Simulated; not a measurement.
# V2Rb2Br6, r2SCAN +U: a self-consistent calculation at fixed positions

Program: an electronic-structure code (development build), plane waves with its own PAW datasets. The cell is strained, with displaced atoms. It was generated, and needn't be a real material.

## Input

Lengths are in Å, energies in eV and positions fractional. Keys for the starting density, mixing and convergence are left out.

```yaml
crystal:
  lattice:
    - [7.455229, -0.01922, 0.025554]
    - [-3.74426, 6.41673, -0.062735]
    - [0.021663, -0.048903, 6.271501]
  atoms:
    - { symbol: V, position: [0.008846, 0.986684, 0.996996] }
    - { symbol: V, position: [0.02098, 0.995518, 0.481568] }
    - { symbol: Rb, position: [0.295691, 0.637502, 0.753695] }
    - { symbol: Rb, position: [0.634829, 0.339356, 0.278118] }
    - { symbol: Br, position: [0.204904, 0.366554, 0.230712] }
    - { symbol: Br, position: [0.806332, 0.143268, 0.758517] }
    - { symbol: Br, position: [0.609198, 0.810142, 0.264368] }
    - { symbol: Br, position: [0.825898, 0.673089, 0.748006] }
    - { symbol: Br, position: [0.193549, 0.863695, 0.244754] }
    - { symbol: Br, position: [0.330132, 0.193541, 0.742295] }
kpoints:
  mp_grid: { grid: [3, 3, 3], shift: [0.5, 0.5, 0.0] }
magnetization:
  spin_polarized: false
scf:
  occupations: { method: fermi_dirac }
  lower_state_search: "off"
hamiltonian:
  pseudopotentials: { kind: paw }
  xc: r2scan
  hubbard:
    projectors: all-electron-ortho-atomic
    sites: [{ species: Br, l: p, u_eff: 3.82 }]
basis:
  ecutwfc: 500
```

## Result

- Free energy: -29153.4780 eV per cell, -2915.3478 eV per atom (its zero depends on the PAW datasets)
- Energy extrapolated to zero smearing: -29153.2254 eV per cell
- Valence electrons: 86
- k-points at the start of the run: 14
- Spin: not polarised

Electrons near each atom are the smooth valence density's integral over a sphere (radii in Å: V 1.40, Rb 1.40, Br 1.40). The spheres may overlap, only waves up to 11 Å⁻¹ are summed, and the values aren't ionic charges.

| Atom | Electrons |
|---|---|
| V 1 | 11.72 |
| V 2 | 11.71 |
| Rb 3 | 7.44 |
| Rb 4 | 7.44 |
| Br 5 | 6.17 |
| Br 6 | 6.15 |
| Br 7 | 6.14 |
| Br 8 | 6.21 |
| Br 9 | 6.26 |
| Br 10 | 6.22 |

Eigenvalues of the Hubbard occupation matrices (for one spin):

- Br 5 4p: 0.90 0.94 0.98
- Br 6 4p: 0.91 0.94 0.98
- Br 7 4p: 0.90 0.96 0.98
- Br 8 4p: 0.90 0.92 0.97
- Br 9 4p: 0.89 0.91 0.96
- Br 10 4p: 0.90 0.92 0.97

Long-wave Fourier components of the smooth valence density, as its integral over the cell times exp(-iG·r), in electrons:

| h k l | d, Å | Re | Im |
|---|---|---|---|
| 1 -1 0 | 6.458 | 22.8 | -2.91 |
| 1 0 0 | 6.429 | 16.8 | -5.43 |
| 0 1 0 | 6.407 | 19.3 | 1.24 |
| 0 0 1 | 6.271 | -0.69 | -0.98 |
| 1 -1 1 | 4.530 | -2.95 | 0.77 |
| 0 1 -1 | 4.517 | 1.22 | 1.87 |
| 1 0 -1 | 4.494 | 2.07 | -4.30 |
| 1 0 1 | 4.485 | 1.04 | 2.77 |
| 1 -1 -1 | 4.468 | 3.12 | 2.70 |
| 0 1 1 | 4.447 | -0.91 | -0.26 |
| 2 -1 0 | 3.728 | 20.5 | -4.72 |
| 1 -2 0 | 3.714 | 20.4 | -3.08 |
| 1 1 0 | 3.698 | 20.9 | 2.44 |
| 2 -2 0 | 3.229 | 1.82 | -8.57 |

This state isn't known to be the ground state.
